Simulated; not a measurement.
# Ba7IGe4Ga4N4, a composed functional: a self-consistent calculation at fixed positions

Program: an electronic-structure code (development build), plane waves with its own PAW datasets. The cell is a crystal's, with a point defect. It was generated, and needn't be a real material.

## Input

Lengths are in Å, energies in eV and positions fractional. Keys for the starting density, mixing and convergence are left out.

```yaml
crystal:
  lattice:
    - [7.141126, 4.052576, 0.001246]
    - [-7.302362, 4.330201, -0.081621]
    - [-2.950648, -0.026447, 8.824788]
  atoms:
    - { symbol: Ba, position: [0.999215, 0.244186, 0.011856] }
    - { symbol: Ba, position: [0.497556, 0.734495, 0.030638] }
    - { symbol: Ba, position: [0.499319, 0.288408, 0.966615] }
    - { symbol: Ba, position: [0.0, 0.749069, 0.943667] }
    - { symbol: Ba, position: [0.026991, 0.209163, 0.599522] }
    - { symbol: I, position: [0.521805, 0.71922, 0.586638] }
    - { symbol: Ba, position: [0.468236, 0.268918, 0.389249] }
    - { symbol: Ba, position: [0.986965, 0.766111, 0.420727] }
    - { symbol: Ge, position: [0.787978, 0.454768, 0.704962] }
    - { symbol: Ge, position: [0.293244, 0.938451, 0.713561] }
    - { symbol: Ge, position: [0.699448, 0.032674, 0.285915] }
    - { symbol: Ge, position: [0.174628, 0.515689, 0.281139] }
    - { symbol: Ga, position: [0.866297, 0.38406, 0.242851] }
    - { symbol: Ga, position: [0.363038, 0.893945, 0.248662] }
    - { symbol: Ga, position: [0.654395, 0.101455, 0.756626] }
    - { symbol: Ga, position: [0.127169, 0.575692, 0.757182] }
    - { symbol: "N", position: [0.212636, 0.032101, 0.194278] }
    - { symbol: "N", position: [0.709244, 0.535251, 0.182443] }
    - { symbol: "N", position: [0.27773, 0.475119, 0.821743] }
    - { symbol: "N", position: [0.78245, 0.985683, 0.793748] }
kpoints:
  mp_grid: { grid: [3, 3, 2], shift: [0.0, 0.0, 0.0] }
magnetization:
  spin_polarized: false
scf:
  occupations: { method: fermi_dirac }
  lower_state_search: "off"
hamiltonian:
  pseudopotentials: { kind: paw }
  xc: { exchange: r2scan, correlation: pbesol }
basis:
  ecutwfc: 500
```

## Result

- Free energy: -83326.1807 eV per cell, -4166.3090 eV per atom (its zero depends on the PAW datasets)
- Energy extrapolated to zero smearing: -83326.0345 eV per cell
- Valence electrons: 215
- k-points at the start of the run: 10
- Spin: not polarised

Electrons near each atom are the smooth valence density's integral over a sphere (radii in Å: Ba 1.40, I 1.40, Ge 1.40, Ga 1.40, N 1.02). The spheres may overlap, only waves up to 11 Å⁻¹ are summed, and the values aren't ionic charges.

| Atom | Electrons |
|---|---|
| Ba 1 | 7.42 |
| Ba 2 | 7.36 |
| Ba 3 | 7.37 |
| Ba 4 | 7.38 |
| Ba 5 | 7.37 |
| I 6 | 14.99 |
| Ba 7 | 7.38 |
| Ba 8 | 7.37 |
| Ge 9 | 13.03 |
| Ge 10 | 12.97 |
| Ge 11 | 12.96 |
| Ge 12 | 13.09 |
| Ga 13 | 12.37 |
| Ga 14 | 12.20 |
| Ga 15 | 12.87 |
| Ga 16 | 12.82 |
| N 17 | 4.66 |
| N 18 | 4.63 |
| N 19 | 4.85 |
| N 20 | 4.87 |

Long-wave Fourier components of the smooth valence density, as its integral over the cell times exp(-iG·r), in electrons:

| h k l | d, Å | Re | Im |
|---|---|---|---|
| 0 0 1 | 8.840 | -4.68 | 5.83 |
| 0 1 0 | 7.288 | -4.74 | 5.01 |
| 1 0 0 | 7.018 | -3.96 | 1.75 |
| 1 -1 0 | 6.857 | -52.0 | 11.7 |
| 1 -1 -1 | 6.487 | -0.63 | -5.29 |
| 0 1 1 | 6.088 | -8.24 | -9.57 |
| 1 0 -1 | 6.036 | 7.56 | -0.50 |
| 0 1 -1 | 5.251 | 3.80 | -6.18 |
| 1 0 1 | 5.080 | 3.63 | -2.99 |
| 1 -1 1 | 4.748 | 2.46 | -3.01 |
| 0 0 2 | 4.420 | -64.7 | -5.13 |
| 1 -1 -2 | 4.391 | 58.9 | 2.74 |
| 1 1 0 | 4.189 | -2.98 | -8.92 |
| 1 -2 -1 | 4.162 | -4.28 | 1.71 |

This state isn't known to be the ground state.
